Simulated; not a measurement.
# K2F6CrNa, a composed functional: a self-consistent calculation at fixed positions

Program: an electronic-structure code (development build), plane waves with its own PAW datasets. The cell is a known structure type with other elements put in, at an estimated volume. It was generated, and needn't be a real material.

## Input

Lengths are in Å, energies in eV and positions fractional. Keys for the starting density, mixing and convergence are left out.

```yaml
crystal:
  lattice:
    - [0.0, 4.15949674, 4.15949674]
    - [4.15949674, 0.0, 4.15949674]
    - [4.15949674, 4.15949674, 0.0]
  atoms:
    - { symbol: K, position: [0.25, 0.25, 0.25] }
    - { symbol: K, position: [0.75, 0.75, 0.75] }
    - { symbol: F, position: [0.762, 0.238, 0.238] }
    - { symbol: F, position: [0.238, 0.762, 0.238] }
    - { symbol: F, position: [0.238, 0.762, 0.762] }
    - { symbol: F, position: [0.762, 0.238, 0.762] }
    - { symbol: F, position: [0.238, 0.238, 0.762] }
    - { symbol: F, position: [0.762, 0.762, 0.238] }
    - { symbol: Cr, position: [0.0, 0.0, 0.0], spin: 3.0 }
    - { symbol: Na, position: [0.5, 0.5, 0.5] }
kpoints:
  mp_grid: { grid: [4, 4, 4], shift: [0.0, 0.0, 0.0] }
magnetization:
  spin_polarized: true
scf:
  occupations: { method: cold, width: 0.0114 }
hamiltonian:
  pseudopotentials: { kind: paw }
  xc:
    exchange: { pbe: { weight: 1.0, kappa: 0.8, mu: 0.2247 } }
    correlation: { pbe: 1.0 }
basis:
  ecutwfc: 420
```

## Result

- Free energy: -12808.8684 eV per cell, -1280.8868 eV per atom (its zero depends on the PAW datasets)
- Energy extrapolated to zero smearing: -12808.8684 eV per cell
- Valence electrons: 83
- k-points at the start of the run: 8
- Spin: collinear
- Total spin moment of the cell: about 3.0 μB

Electrons near each atom are the smooth valence density's integral over a sphere (radii in Å: K 1.40, F 0.96, Cr 1.40, Na 1.40). The spheres may overlap, only waves up to 11 Å⁻¹ are summed, and the values aren't ionic charges. The spin moments are the program's own, from other spheres that don't overlap.

| Atom | Electrons | Spin moment, μB |
|---|---|---|
| K 1 | 7.81 | 0.00 |
| K 2 | 7.81 | 0.00 |
| F 3 | 6.71 | 0.01 |
| F 4 | 6.71 | 0.01 |
| F 5 | 6.71 | 0.01 |
| F 6 | 6.71 | 0.01 |
| F 7 | 6.71 | 0.01 |
| F 8 | 6.71 | 0.01 |
| Cr 9 | 13.76 | 2.43 |
| Na 10 | 8.67 | 0.00 |

Long-wave Fourier components of the smooth valence density, as its integral over the cell times exp(-iG·r), in electrons:

| h k l | d, Å | Re | Im |
|---|---|---|---|
| 0 0 1 | 4.803 | 6.62 | 0.00 |
| 0 1 0 | 4.803 | 6.62 | 0.00 |
| 1 0 0 | 4.803 | 6.62 | 0.00 |
| 1 1 1 | 4.803 | 6.62 | 0.00 |
| 0 1 1 | 4.160 | 18.2 | 0.00 |
| 1 0 1 | 4.160 | 18.2 | 0.00 |
| 1 1 0 | 4.160 | 18.2 | 0.00 |
| 0 1 -1 | 2.941 | 15.0 | 0.00 |
| 1 0 -1 | 2.941 | 15.0 | 0.00 |
| 1 1 2 | 2.941 | 15.0 | 0.00 |
| 1 2 1 | 2.941 | 15.0 | 0.00 |
| 1 -1 0 | 2.941 | 15.0 | 0.00 |
| 2 1 1 | 2.941 | 15.0 | 0.00 |
| 0 1 2 | 2.508 | 1.27 | 0.00 |

This state isn't known to be the ground state.
